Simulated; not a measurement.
# LaSe, PBE: a self-consistent calculation at fixed positions

Program: an electronic-structure code (development build), plane waves with its own PAW datasets. The cell is a known structure type with other elements put in, at an estimated volume. It was generated, and needn't be a real material.

## Input

Lengths are in Å, energies in eV and positions fractional. Keys for the starting density, mixing and convergence are left out.

```yaml
crystal:
  lattice:
    - [0.0, 2.967273, 2.967273]
    - [2.967273, 0.0, 2.967273]
    - [2.967273, 2.967273, 0.0]
  atoms:
    - { symbol: La, position: [0.5, 0.5, 0.5] }
    - { symbol: Se, position: [0.0, 0.0, 0.0] }
kpoints:
  mp_grid: { grid: [5, 5, 5], shift: [0.0, 0.0, 0.0] }
magnetization:
  spin_polarized: false
scf:
  occupations: { method: fermi_dirac }
  lower_state_search: "off"
hamiltonian:
  pseudopotentials: { kind: paw }
  xc: pbe
basis:
  ecutwfc: 420
```

## Result

- Free energy: -11723.0966 eV per cell, -5861.5483 eV per atom (its zero depends on the PAW datasets)
- Energy extrapolated to zero smearing: -11723.0773 eV per cell
- Valence electrons: 27
- k-points at the start of the run: 10
- Spin: not polarised

Electrons near each atom are the smooth valence density's integral over a sphere (radii in Å: La 1.40, Se 1.40). The spheres may overlap, only waves up to 11 Å⁻¹ are summed, and the values aren't ionic charges.

| Atom | Electrons |
|---|---|
| La 1 | 8.27 |
| Se 2 | 15.28 |

Long-wave Fourier components of the smooth valence density, as its integral over the cell times exp(-iG·r), in electrons:

| h k l | d, Å | Re | Im |
|---|---|---|---|
| 0 0 1 | 3.426 | 6.91 | 0.00 |
| 0 1 0 | 3.426 | 6.91 | 0.00 |
| 1 0 0 | 3.426 | 6.91 | 0.00 |
| 1 1 1 | 3.426 | 6.91 | 0.00 |
| 0 1 1 | 2.967 | 14.8 | 0.00 |
| 1 0 1 | 2.967 | 14.8 | 0.00 |
| 1 1 0 | 2.967 | 14.8 | 0.00 |
| 0 1 -1 | 2.098 | 9.84 | 0.00 |
| 1 0 -1 | 2.098 | 9.84 | 0.00 |
| 1 1 2 | 2.098 | 9.84 | 0.00 |
| 1 2 1 | 2.098 | 9.84 | 0.00 |
| 1 -1 0 | 2.098 | 9.84 | 0.00 |
| 2 1 1 | 2.098 | 9.84 | 0.00 |
| 1 1 -1 | 1.789 | 6.02 | 0.00 |

This state isn't known to be the ground state.
